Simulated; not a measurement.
# Sb6CsI, r2SCAN: a self-consistent calculation at fixed positions

Program: an electronic-structure code (development build), plane waves with its own PAW datasets. The cell is a known structure type with other elements put in, at an estimated volume, with no exact symmetry. It was generated, and needn't be a real material.

## Input

Lengths are in Å, energies in eV and positions fractional. Keys for the starting density, mixing and convergence are left out.

```yaml
crystal:
  lattice:
    - [6.31793507, -0.11141419, -0.07171455]
    - [-0.82601279, 6.51062542, 0.0617333]
    - [-0.77185206, -0.76384883, 6.32598537]
  atoms:
    - { symbol: Sb, position: [0.07296, 0.801598, 0.697215] }
    - { symbol: Sb, position: [0.710162, 0.074032, 0.810235] }
    - { symbol: Sb, position: [0.816406, 0.716887, 0.069715] }
    - { symbol: Sb, position: [0.911992, 0.187661, 0.305456] }
    - { symbol: Sb, position: [0.308162, 0.918431, 0.19621] }
    - { symbol: Sb, position: [0.184631, 0.308181, 0.928451] }
    - { symbol: Cs, position: [0.489175, 0.486651, 0.502882] }
    - { symbol: I, position: [0.007149, 0.01077, 0.995446] }
kpoints:
  mp_grid: { grid: [3, 3, 3], shift: [0.0, 0.5, 0.5] }
magnetization:
  spin_polarized: false
scf:
  occupations: { method: fermi_dirac }
  lower_state_search: "off"
hamiltonian:
  pseudopotentials: { kind: paw }
  xc: r2scan
basis:
  ecutwfc: 500
```

## Result

- Free energy: -52186.1623 eV per cell, -6523.2703 eV per atom (its zero depends on the PAW datasets)
- Energy extrapolated to zero smearing: -52186.0446 eV per cell
- Valence electrons: 116
- k-points at the start of the run: 14
- Spin: not polarised

Electrons near each atom are the smooth valence density's integral over a sphere (radii in Å: Sb 1.40, Cs 1.40, I 1.40). The spheres may overlap, only waves up to 11 Å⁻¹ are summed, and the values aren't ionic charges.

| Atom | Electrons |
|---|---|
| Sb 1 | 13.30 |
| Sb 2 | 13.52 |
| Sb 3 | 13.45 |
| Sb 4 | 13.27 |
| Sb 5 | 13.32 |
| Sb 6 | 13.50 |
| Cs 7 | 6.70 |
| I 8 | 16.94 |

Long-wave Fourier components of the smooth valence density, as its integral over the cell times exp(-iG·r), in electrons:

| h k l | d, Å | Re | Im |
|---|---|---|---|
| 0 1 0 | 6.453 | 32.8 | -0.15 |
| 0 0 1 | 6.323 | 31.9 | 0.56 |
| 1 0 0 | 6.188 | 33.2 | 0.34 |
| 1 -1 0 | 4.865 | 16.7 | 2.94 |
| 0 1 -1 | 4.799 | 18.2 | 1.23 |
| 1 0 -1 | 4.782 | 19.1 | -2.20 |
| 0 1 1 | 4.278 | 15.5 | -0.96 |
| 1 1 0 | 4.151 | 16.0 | 2.37 |
| 1 0 1 | 4.133 | 15.5 | 1.94 |
| 1 -1 -1 | 3.909 | 17.9 | 0.41 |
| 1 -1 1 | 3.805 | 17.8 | 3.56 |
| 1 1 -1 | 3.779 | 15.7 | -0.21 |
| 1 1 1 | 3.227 | -40.6 | -0.45 |
| 0 2 0 | 3.226 | -5.50 | 1.17 |

This state isn't known to be the ground state.
